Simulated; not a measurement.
# O8CuRb3, PBE: a self-consistent calculation at fixed positions

Program: an electronic-structure code (development build), plane waves with its own PAW datasets. The cell is a known structure type with other elements put in, at an estimated volume. It was generated, and needn't be a real material.

## Input

Lengths are in Å, energies in eV and positions fractional. Keys for the starting density, mixing and convergence are left out.

```yaml
crystal:
  lattice:
    - [-3.527224, 3.527224, 4.031826]
    - [3.527224, -3.527224, 4.031826]
    - [3.527224, 3.527224, -4.031826]
  atoms:
    - { symbol: O, position: [0.339, 0.339, 0.272] }
    - { symbol: O, position: [0.661, 0.933, 0.0] }
    - { symbol: O, position: [0.067, 0.067, 0.728] }
    - { symbol: O, position: [0.933, 0.661, 0.0] }
    - { symbol: Cu, position: [0.0, 0.0, 0.0] }
    - { symbol: Rb, position: [0.5, 0.5, 0.0] }
    - { symbol: O, position: [0.272, 0.272, 0.428] }
    - { symbol: O, position: [0.728, 0.156, 0.0] }
    - { symbol: O, position: [0.844, 0.844, 0.572] }
    - { symbol: O, position: [0.156, 0.728, 0.0] }
    - { symbol: Rb, position: [0.75, 0.25, 0.5] }
    - { symbol: Rb, position: [0.25, 0.75, 0.5] }
kpoints:
  mp_grid: { grid: [4, 4, 4], shift: [0.0, 0.0, 0.0] }
magnetization:
  spin_polarized: false
scf:
  occupations: { method: methfessel_paxton, width: 0.0152 }
  lower_state_search: "off"
hamiltonian:
  pseudopotentials: { kind: paw }
  xc: pbe
basis:
  ecutwfc: 420
```

## Result

- Free energy: -20952.6994 eV per cell, -1746.0583 eV per atom (its zero depends on the PAW datasets)
- Energy extrapolated to zero smearing: -20952.6994 eV per cell
- Valence electrons: 94
- k-points at the start of the run: 13
- Spin: not polarised

Electrons near each atom are the smooth valence density's integral over a sphere (radii in Å: O 0.95, Cu 1.40, Rb 1.40). The spheres may overlap, only waves up to 11 Å⁻¹ are summed, and the values aren't ionic charges.

| Atom | Electrons |
|---|---|
| O 1 | 5.66 |
| O 2 | 5.66 |
| O 3 | 5.66 |
| O 4 | 5.66 |
| Cu 5 | 18.53 |
| Rb 6 | 7.49 |
| O 7 | 5.64 |
| O 8 | 5.64 |
| O 9 | 5.64 |
| O 10 | 5.64 |
| Rb 11 | 7.51 |
| Rb 12 | 7.51 |

Long-wave Fourier components of the smooth valence density, as its integral over the cell times exp(-iG·r), in electrons:

| h k l | d, Å | Re | Im |
|---|---|---|---|
| 0 1 0 | 5.309 | 19.1 | 0.00 |
| 0 1 -1 | 5.309 | 19.1 | 0.00 |
| 1 0 0 | 5.309 | 19.1 | 0.00 |
| 1 0 -1 | 5.309 | 19.1 | 0.00 |
| 0 0 1 | 4.988 | 20.7 | 0.00 |
| 1 -1 0 | 4.988 | 20.7 | 0.00 |
| 1 1 -1 | 4.032 | 8.61 | 0.00 |
| 1 -1 1 | 3.527 | 10.7 | 0.00 |
| 1 -1 -1 | 3.527 | 10.7 | 0.00 |
| 0 2 -1 | 3.136 | 22.1 | -16.8 |
| 1 1 0 | 3.136 | 22.1 | 16.8 |
| 1 1 -2 | 3.136 | 22.1 | 16.8 |
| 2 0 -1 | 3.136 | 22.1 | -16.8 |
| 2 -1 0 | 2.938 | 6.57 | -14.7 |

This state isn't known to be the ground state.
